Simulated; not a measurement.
# Pt3Pb, HSE06 with spin-orbit coupling: a self-consistent calculation at fixed positions

Program: an electronic-structure code (development build), plane waves with its own PAW datasets. The cell matches entry 1538799 of the Crystallography Open Database, at 0.982 times its volume per atom.

## Input

Lengths are in Å, energies in eV and positions fractional. Keys for the starting density, mixing and convergence are left out.

```yaml
crystal:
  lattice:
    - [4.021009, 0.0, 0.0]
    - [0.0, 4.021009, 0.0]
    - [0.0, 0.0, 4.021009]
  atoms:
    - { symbol: Pt, position: [0.0, 0.5, 0.5] }
    - { symbol: Pt, position: [0.5, 0.0, 0.5] }
    - { symbol: Pt, position: [0.5, 0.5, 0.0] }
    - { symbol: Pb, position: [0.0, 0.0, 0.0] }
kpoints:
  mp_grid: { grid: [3, 3, 3], shift: [0, 0, 0] }
magnetization:
  noncollinear: true
  spin_orbit: true
scf:
  occupations: { method: fermi_dirac }
hamiltonian:
  pseudopotentials: { kind: paw_fr }
  xc: hse06
basis:
  ecutwfc: 420
```

## Result

The hybrid ran on the mesh above. Its free energy and density were then corrected to a 5×5×5 mesh, by adding the change that a PBE run showed between the two meshes.

- Free energy: -49532.1436 eV per cell, -12383.0359 eV per atom (its zero depends on the PAW datasets)
- Valence electrons: 68
- k-points at the start of the run: 4
- Spin: spinor wavefunctions, with every site's spin moment under 0.01 μB

Electrons near each atom are the smooth valence density's integral over a sphere (radii in Å: Pt 1.40, Pb 1.40). The spheres may overlap, only waves up to 11 Å⁻¹ are summed, and the values aren't ionic charges.

| Atom | Electrons |
|---|---|
| Pt 1 | 17.10 |
| Pt 2 | 17.10 |
| Pt 3 | 17.10 |
| Pb 4 | 12.24 |

Long-wave Fourier components of the smooth valence density, as its integral over the cell times exp(-iG·r), in electrons:

| h k l | d, Å | Re | Im |
|---|---|---|---|
| 0 0 1 | 4.021 | -3.92 | 0.00 |
| 0 1 0 | 4.021 | -3.92 | 0.00 |
| 1 0 0 | 4.021 | -3.92 | 0.00 |
| 0 1 1 | 2.843 | -3.27 | 0.00 |
| 0 1 -1 | 2.843 | -3.27 | 0.00 |
| 1 0 1 | 2.843 | -3.27 | 0.00 |
| 1 0 -1 | 2.843 | -3.27 | 0.00 |
| 1 1 0 | 2.843 | -3.27 | 0.00 |
| 1 -1 0 | 2.843 | -3.27 | 0.00 |
| 1 1 1 | 2.321 | 29.6 | 0.00 |
| 1 1 -1 | 2.321 | 29.6 | 0.00 |
| 1 -1 1 | 2.321 | 29.6 | 0.00 |
| 1 -1 -1 | 2.321 | 29.6 | 0.00 |
| 0 0 2 | 2.010 | 23.6 | 0.00 |

This state isn't known to be the ground state.
